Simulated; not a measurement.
# Zr2Co2O4, r2SCAN: a self-consistent calculation at fixed positions

Program: an electronic-structure code (development build), plane waves with its own PAW datasets. The cell is a known structure type with other elements put in, at an estimated volume. It was generated, and needn't be a real material.

## Input

Lengths are in Å, energies in eV and positions fractional. Keys for the starting density, mixing and convergence are left out.

```yaml
crystal:
  lattice:
    - [3.83573688, 0.0, 0.0]
    - [1.91786894, -5.15674004, 0.0]
    - [0.0, 0.0, -4.75736699]
  atoms:
    - { symbol: Zr, position: [0.3, 0.4, 0.75] }
    - { symbol: Zr, position: [0.7, 0.6, 0.25] }
    - { symbol: Co, position: [0.0, 0.0, 0.75], spin: 1.44 }
    - { symbol: Co, position: [0.0, 0.0, 0.25], spin: 1.44 }
    - { symbol: O, position: [0.106, 0.788, 0.0] }
    - { symbol: O, position: [0.894, 0.212, 0.5] }
    - { symbol: O, position: [0.894, 0.212, 0.0] }
    - { symbol: O, position: [0.106, 0.788, 0.5] }
kpoints:
  mp_grid: { grid: [5, 4, 4], shift: [0.0, 0.5, 0.5] }
magnetization:
  spin_polarized: true
scf:
  occupations: { method: methfessel_paxton, width: 0.1095 }
hamiltonian:
  pseudopotentials: { kind: paw }
  xc: r2scan
basis:
  ecutwfc: 500
```

## Result

- Free energy: -20922.6636 eV per cell, -2615.3329 eV per atom (its zero depends on the PAW datasets)
- Energy extrapolated to zero smearing: -20922.6639 eV per cell
- Valence electrons: 82
- k-points at the start of the run: 20
- Spin: collinear
- Total spin moment of the cell: about 0.1 μB

Electrons near each atom are the smooth valence density's integral over a sphere (radii in Å: Zr 1.40, Co 1.39, O 0.95). The spheres may overlap, only waves up to 11 Å⁻¹ are summed, and the values aren't ionic charges. The spin moments are the program's own, from other spheres that don't overlap.

| Atom | Electrons | Spin moment, μB |
|---|---|---|
| Zr 1 | 9.96 | -0.01 |
| Zr 2 | 9.96 | -0.01 |
| Co 3 | 21.09 | 0.05 |
| Co 4 | 21.09 | 0.05 |
| O 5 | 6.11 | 0.00 |
| O 6 | 6.11 | 0.00 |
| O 7 | 6.11 | 0.00 |
| O 8 | 6.11 | 0.00 |

Long-wave Fourier components of the smooth valence density, as its integral over the cell times exp(-iG·r), in electrons:

| h k l | d, Å | Re | Im |
|---|---|---|---|
| 0 1 0 | 5.157 | 20.8 | 0.00 |
| 1 1 0 | 3.595 | 38.2 | 0.00 |
| 1 0 0 | 3.595 | 38.1 | 0.00 |
| 0 1 1 | 3.497 | 8.01 | 0.00 |
| 0 1 -1 | 3.497 | -8.01 | 0.00 |
| 1 1 1 | 2.868 | -10.5 | 0.00 |
| 1 1 -1 | 2.868 | 10.5 | 0.00 |
| 1 0 1 | 2.868 | 10.5 | 0.00 |
| 1 0 -1 | 2.868 | -10.5 | 0.00 |
| 0 2 0 | 2.578 | 12.2 | 0.00 |
| 1 2 0 | 2.560 | 24.2 | 0.00 |
| 1 -1 0 | 2.560 | 24.2 | 0.00 |
| 0 0 2 | 2.379 | -15.9 | 0.00 |
| 0 2 1 | 2.267 | -7.47 | 0.00 |

This state isn't known to be the ground state.
